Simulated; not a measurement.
# V2Ni6, a composed functional: a self-consistent calculation at fixed positions

Program: an electronic-structure code (development build), plane waves with its own PAW datasets. The cell is a known structure type with other elements put in, at an estimated volume. It was generated, and needn't be a real material.

## Input

Lengths are in Å, energies in eV and positions fractional. Keys for the starting density, mixing and convergence are left out.

```yaml
crystal:
  lattice:
    - [4.977197, 0.0, 0.0]
    - [-2.488599, 4.310382, 0.0]
    - [0.0, 0.0, 3.994287]
  atoms:
    - { symbol: V, position: [0.3333, 0.6667, 0.25] }
    - { symbol: V, position: [0.6666, 0.3333, 0.75] }
    - { symbol: Ni, position: [0.8373, 0.6746, 0.25] }
    - { symbol: Ni, position: [0.1627, 0.8373, 0.75] }
    - { symbol: Ni, position: [0.3254, 0.1627, 0.25] }
    - { symbol: Ni, position: [0.1627, 0.3254, 0.75] }
    - { symbol: Ni, position: [0.8373, 0.1627, 0.25] }
    - { symbol: Ni, position: [0.6746, 0.8373, 0.75] }
kpoints:
  mp_grid: { grid: [4, 4, 5], shift: [0.0, 0.0, 0.5] }
magnetization:
  spin_polarized: false
scf:
  occupations: { method: gaussian, width: 0.0511 }
  lower_state_search: "off"
hamiltonian:
  pseudopotentials: { kind: paw }
  xc: { exchange: { rpw86: 0.15, pbe: 0.85 }, correlation: lyp }
basis:
  ecutwfc: 420
```

## Result

- Free energy: -40898.6986 eV per cell, -5112.3373 eV per atom (its zero depends on the PAW datasets)
- Energy extrapolated to zero smearing: -40898.6938 eV per cell
- Valence electrons: 134
- k-points at the start of the run: 21
- Spin: not polarised

Electrons near each atom are the smooth valence density's integral over a sphere (radii in Å: V 1.40, Ni 1.38). The spheres may overlap, only waves up to 11 Å⁻¹ are summed, and the values aren't ionic charges.

| Atom | Electrons |
|---|---|
| V 1 | 12.69 |
| V 2 | 12.69 |
| Ni 3 | 18.20 |
| Ni 4 | 18.20 |
| Ni 5 | 18.20 |
| Ni 6 | 18.20 |
| Ni 7 | 18.20 |
| Ni 8 | 18.20 |

Long-wave Fourier components of the smooth valence density, as the integral over the cell of the density times exp(-iG·r), in electrons:

| h k l | d, Å | Re | Im |
|---|---|---|---|
| 0 1 0 | 4.310 | 7.99 | 0.00 |
| 1 0 0 | 4.310 | 7.98 | 0.00 |
| 1 -1 0 | 4.310 | 7.98 | 0.00 |
| 0 1 1 | 2.930 | -7.85 | 0.00 |
| 0 1 -1 | 2.930 | 7.85 | 0.00 |
| 1 0 1 | 2.930 | 7.85 | 0.00 |
| 1 0 -1 | 2.930 | -7.85 | 0.00 |
| 1 -1 1 | 2.930 | -7.85 | 0.00 |
| 1 -1 -1 | 2.930 | 7.85 | 0.00 |
| 1 1 0 | 2.489 | -10.2 | 0.00 |
| 1 -2 0 | 2.489 | -10.2 | 0.00 |
| 2 -1 0 | 2.489 | -10.2 | 0.01 |
| 0 2 0 | 2.155 | -39.4 | 0.00 |
| 2 0 0 | 2.155 | -39.4 | 0.00 |

This state isn't known to be the ground state. Spin polarisation was switched off, and a magnetic state may lie much lower.
